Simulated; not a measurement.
# KAg2HS4, a composed functional: a self-consistent calculation at fixed positions

Program: an electronic-structure code (development build), plane waves with its own PAW datasets. The cell is a known structure type with other elements put in, then strained and with its atoms displaced. It was generated, and needn't be a real material.

## Input

Lengths are in Å, energies in eV and positions fractional. Keys for the starting density, mixing and convergence are left out.

```yaml
crystal:
  lattice:
    - [-3.364654, 3.309506, 4.085097]
    - [3.266173, -3.224373, 3.935696]
    - [3.339991, 3.19971, -4.015826]
  atoms:
    - { symbol: K, position: [0.492338, 0.50767, 0.002703] }
    - { symbol: Ag, position: [0.735255, 0.221982, 0.471529] }
    - { symbol: Ag, position: [0.280846, 0.830777, 0.504216] }
    - { symbol: H, position: [0.005936, 0.968231, 0.968465] }
    - { symbol: S, position: [0.319795, 0.339961, 0.389211] }
    - { symbol: S, position: [0.675385, 0.002699, 0.948994] }
    - { symbol: S, position: [0.897049, 0.880607, 0.618775] }
    - { symbol: S, position: [0.001489, 0.606158, 0.93762] }
kpoints:
  mp_grid: { grid: [2, 2, 3], shift: [0, 0, 0] }
magnetization:
  spin_polarized: false
scf:
  occupations: { method: fermi_dirac, width: 0.0258 }
hamiltonian:
  pseudopotentials: { kind: paw }
  xc:
    exchange: pbe
    correlation: pbe
    exx: [{ coeff: 0.23, omega: 1.081 }, { coeff: 0.137 }]
total_charge: 2
basis:
  ecutwfc: 420
```

## Result

The hybrid ran on the mesh above. Its free energy and density were then corrected to a 4×4×4 mesh, by adding the change that a PBE run showed between the two meshes.

- Free energy: -20358.1637 eV per cell, -2544.7705 eV per atom (its zero depends on the PAW datasets)
- Valence electrons: 70
- k-points at the start of the run: 8
- Spin: not polarised

Electrons near each atom are the smooth valence density's integral over a sphere (radii in Å: K 1.40, Ag 1.40, H 0.66, S 1.32). The spheres may overlap, only waves up to 11 Å⁻¹ are summed, and the values aren't ionic charges.

| Atom | Electrons |
|---|---|
| K 1 | 7.84 |
| Ag 2 | 17.83 |
| Ag 3 | 17.82 |
| H 4 | 0.47 |
| S 5 | 4.77 |
| S 6 | 4.91 |
| S 7 | 4.88 |
| S 8 | 4.93 |

Long-wave Fourier components of the smooth valence density, as its integral over the cell times exp(-iG·r), in electrons:

| h k l | d, Å | Re | Im |
|---|---|---|---|
| 1 0 -1 | 5.160 | 1.66 | -0.62 |
| 1 0 0 | 5.106 | -6.87 | 2.37 |
| 0 1 0 | 5.038 | 6.05 | 0.58 |
| 0 1 -1 | 5.002 | -7.83 | 1.39 |
| 1 -1 0 | 4.652 | -20.0 | -1.83 |
| 0 0 1 | 4.619 | -21.9 | 0.78 |
| 1 1 -1 | 4.009 | -20.1 | 8.12 |
| 1 -1 -1 | 3.302 | 23.5 | 3.37 |
| 1 -1 1 | 3.254 | 24.7 | 4.85 |
| 2 0 -1 | 3.086 | 31.8 | -11.5 |
| 1 1 -2 | 3.031 | 27.8 | -1.41 |
| 1 1 0 | 3.025 | 23.5 | 3.64 |
| 0 2 -1 | 2.990 | 27.6 | -16.2 |
| 2 -1 -1 | 2.800 | -3.09 | -3.87 |

This state isn't known to be the ground state.
